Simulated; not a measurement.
# Se2DyPb, r2SCAN: a self-consistent calculation at fixed positions

Program: an electronic-structure code (development build), plane waves with its own PAW datasets. The cell is a known structure type with other elements put in, then strained and with its atoms displaced. It was generated, and needn't be a real material.

## Input

Lengths are in Å, energies in eV and positions fractional. Keys for the starting density, mixing and convergence are left out.

```yaml
crystal:
  lattice:
    - [2.010249, 3.473698, -0.027636]
    - [-2.024139, 3.481717, -0.020414]
    - [-2.033107, 1.111004, 7.587132]
  atoms:
    - { symbol: Se, position: [0.242169, 0.518867, 0.696603] }
    - { symbol: Se, position: [0.770809, 0.465981, 0.294539] }
    - { symbol: Dy, position: [0.514769, 0.992427, 0.490591] }
    - { symbol: Pb, position: [0.011464, 0.99331, 0.001296] }
kpoints:
  mp_grid: { grid: [5, 5, 3], shift: [0.5, 0.0, 0.0] }
magnetization:
  spin_polarized: false
scf:
  occupations: { method: fermi_dirac }
  lower_state_search: standard
hamiltonian:
  pseudopotentials: { kind: paw }
  xc: r2scan
basis:
  ecutwfc: 500
```

## Result

- Free energy: -33495.8764 eV per cell, -8373.9691 eV per atom (its zero depends on the PAW datasets)
- Energy extrapolated to zero smearing: -33495.7152 eV per cell
- Valence electrons: 66
- k-points at the start of the run: 38
- Spin: not polarised

Electrons near each atom are the smooth valence density's integral over a sphere (radii in Å: Se 1.40, Dy 1.40, Pb 1.40). The spheres may overlap, only waves up to 11 Å⁻¹ are summed, and the values aren't ionic charges.

| Atom | Electrons |
|---|---|
| Se 1 | 15.15 |
| Se 2 | 15.19 |
| Dy 3 | 17.94 |
| Pb 4 | 11.80 |

Long-wave Fourier components of the smooth valence density, as its integral over the cell times exp(-iG·r), in electrons:

| h k l | d, Å | Re | Im |
|---|---|---|---|
| 0 0 1 | 7.591 | -14.9 | -1.41 |
| 0 0 2 | 3.796 | 3.23 | 0.43 |
| 0 1 1 | 3.453 | -1.95 | -0.94 |
| 1 1 0 | 3.445 | -3.57 | 0.39 |
| 1 0 0 | 3.438 | -3.20 | 0.59 |
| 0 1 0 | 3.345 | -1.28 | -0.11 |
| 1 0 -1 | 3.341 | -1.17 | -1.02 |
| 1 1 1 | 3.313 | -0.99 | -0.91 |
| 1 1 -1 | 2.986 | 40.2 | -1.90 |
| 0 1 2 | 2.974 | 39.3 | 4.29 |
| 1 0 1 | 2.958 | 39.8 | -1.27 |
| 1 0 -2 | 2.780 | 5.54 | 1.13 |
| 0 1 -1 | 2.778 | 4.38 | 0.67 |
| 1 1 2 | 2.746 | 5.50 | -0.51 |

This state isn't known to be the ground state.
